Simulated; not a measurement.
# Fe4Ti4O12, PBE +U: a self-consistent calculation at fixed positions

Program: an electronic-structure code (development build), plane waves with its own PAW datasets. The cell matches entry 9000910 of the Crystallography Open Database, at 1.040 times its volume per atom.

## Input

Lengths are in Å, energies in eV and positions fractional. Keys for the starting density, mixing and convergence are left out.

```yaml
crystal:
  lattice:
    - [2.60413621, 1.50350218, 4.80353012]
    - [-5.20827241, 3.00700436, 9.60706024]
    - [0.0, -3.00699423, 4.80353012]
  atoms:
    - { symbol: Fe, position: [0.35732, 0.17866, 0.35732], spin: 4.0 }
    - { symbol: Fe, position: [0.35732, 0.67866, 0.35732], spin: -4.0 }
    - { symbol: Fe, position: [0.64268, 0.32134, 0.64268], spin: 4.0 }
    - { symbol: Fe, position: [0.64268, 0.82134, 0.64268], spin: -4.0 }
    - { symbol: Ti, position: [0.14748, 0.07374, 0.14748], spin: 1.0 }
    - { symbol: Ti, position: [0.14748, 0.57374, 0.14748], spin: 1.0 }
    - { symbol: Ti, position: [0.85252, 0.42626, 0.85252], spin: -1.0 }
    - { symbol: Ti, position: [0.85252, 0.92626, 0.85252], spin: -1.0 }
    - { symbol: O, position: [0.56342, 0.475495, 0.21984] }
    - { symbol: O, position: [0.56342, 0.975495, 0.21984] }
    - { symbol: O, position: [0.21984, 0.28171, 0.95099] }
    - { symbol: O, position: [0.21984, 0.78171, 0.95099] }
    - { symbol: O, position: [0.95099, 0.10992, 0.56342] }
    - { symbol: O, position: [0.95099, 0.60992, 0.56342] }
    - { symbol: O, position: [0.43658, 0.024505, 0.78016] }
    - { symbol: O, position: [0.43658, 0.524505, 0.78016] }
    - { symbol: O, position: [0.78016, 0.21829, 0.04901] }
    - { symbol: O, position: [0.78016, 0.71829, 0.04901] }
    - { symbol: O, position: [0.04901, 0.39008, 0.43658] }
    - { symbol: O, position: [0.04901, 0.89008, 0.43658] }
kpoints:
  mp_grid: { grid: [4, 2, 4], shift: [0.5, 0.0, 0.5] }
magnetization:
  spin_polarized: true
scf:
  occupations: { method: fermi_dirac }
hamiltonian:
  pseudopotentials: { kind: paw }
  xc: pbe
  hubbard:
    projectors: all-electron-ortho-atomic
    sites:
      - { species: Fe, l: d, u: 2.14, j: 0.49 }
      - { species: Ti, l: d, u: 6.85, j: 0.91 }
basis:
  ecutwfc: 420
```

## Result

- Free energy: -34721.7889 eV per cell, -1736.0894 eV per atom (its zero depends on the PAW datasets)
- Energy extrapolated to zero smearing: -34721.7866 eV per cell
- Valence electrons: 184
- k-points at the start of the run: 16
- Spin: collinear
- Total spin moment of the cell: about 0.0 μB

Electrons near each atom are the smooth valence density's integral over a sphere (radii in Å: Fe 1.40, Ti 1.40, O 0.95). The spheres may overlap, only waves up to 11 Å⁻¹ are summed, and the values aren't ionic charges. The spin moments are the program's own, from other spheres that don't overlap.

| Atom | Electrons | Spin moment, μB |
|---|---|---|
| Fe 1 | 15.20 | 3.39 |
| Fe 2 | 15.20 | -3.39 |
| Fe 3 | 15.20 | 3.39 |
| Fe 4 | 15.20 | -3.39 |
| Ti 5 | 11.57 | 0.00 |
| Ti 6 | 11.57 | 0.00 |
| Ti 7 | 11.57 | 0.00 |
| Ti 8 | 11.57 | 0.00 |
| O 9 | 5.74 | 0.02 |
| O 10 | 5.73 | 0.01 |
| O 11 | 5.73 | 0.05 |
| O 12 | 5.73 | -0.06 |
| O 13 | 5.73 | 0.05 |
| O 14 | 5.73 | -0.06 |
| O 15 | 5.73 | -0.01 |
| O 16 | 5.74 | -0.02 |
| O 17 | 5.73 | 0.06 |
| O 18 | 5.73 | -0.05 |
| O 19 | 5.73 | 0.06 |
| O 20 | 5.73 | -0.05 |

Long-wave Fourier components of the smooth valence density, as its integral over the cell times exp(-iG·r), in electrons:

| h k l | d, Å | Re | Im |
|---|---|---|---|
| 0 1 0 | 8.609 | 0.02 | 0.00 |
| 1 1 1 | 4.857 | -0.06 | 0.00 |
| 1 2 1 | 4.803 | 7.75 | 0.00 |
| 0 1 1 | 4.579 | 0.03 | 0.00 |
| 1 0 0 | 4.305 | -6.96 | 0.00 |
| 0 2 0 | 4.305 | -7.03 | 0.00 |
| 0 0 1 | 4.305 | -7.01 | 0.00 |
| 1 2 0 | 3.823 | -26.7 | 0.00 |
| 0 2 1 | 3.823 | -26.7 | 0.00 |
| 1 0 1 | 3.823 | -26.7 | 0.00 |
| 0 1 -1 | 3.386 | -0.06 | 0.00 |
| 1 3 0 | 2.935 | 0.13 | 0.00 |
| 0 3 1 | 2.935 | 0.13 | 0.00 |
| 0 3 0 | 2.870 | -0.19 | 0.00 |

This state isn't known to be the ground state.
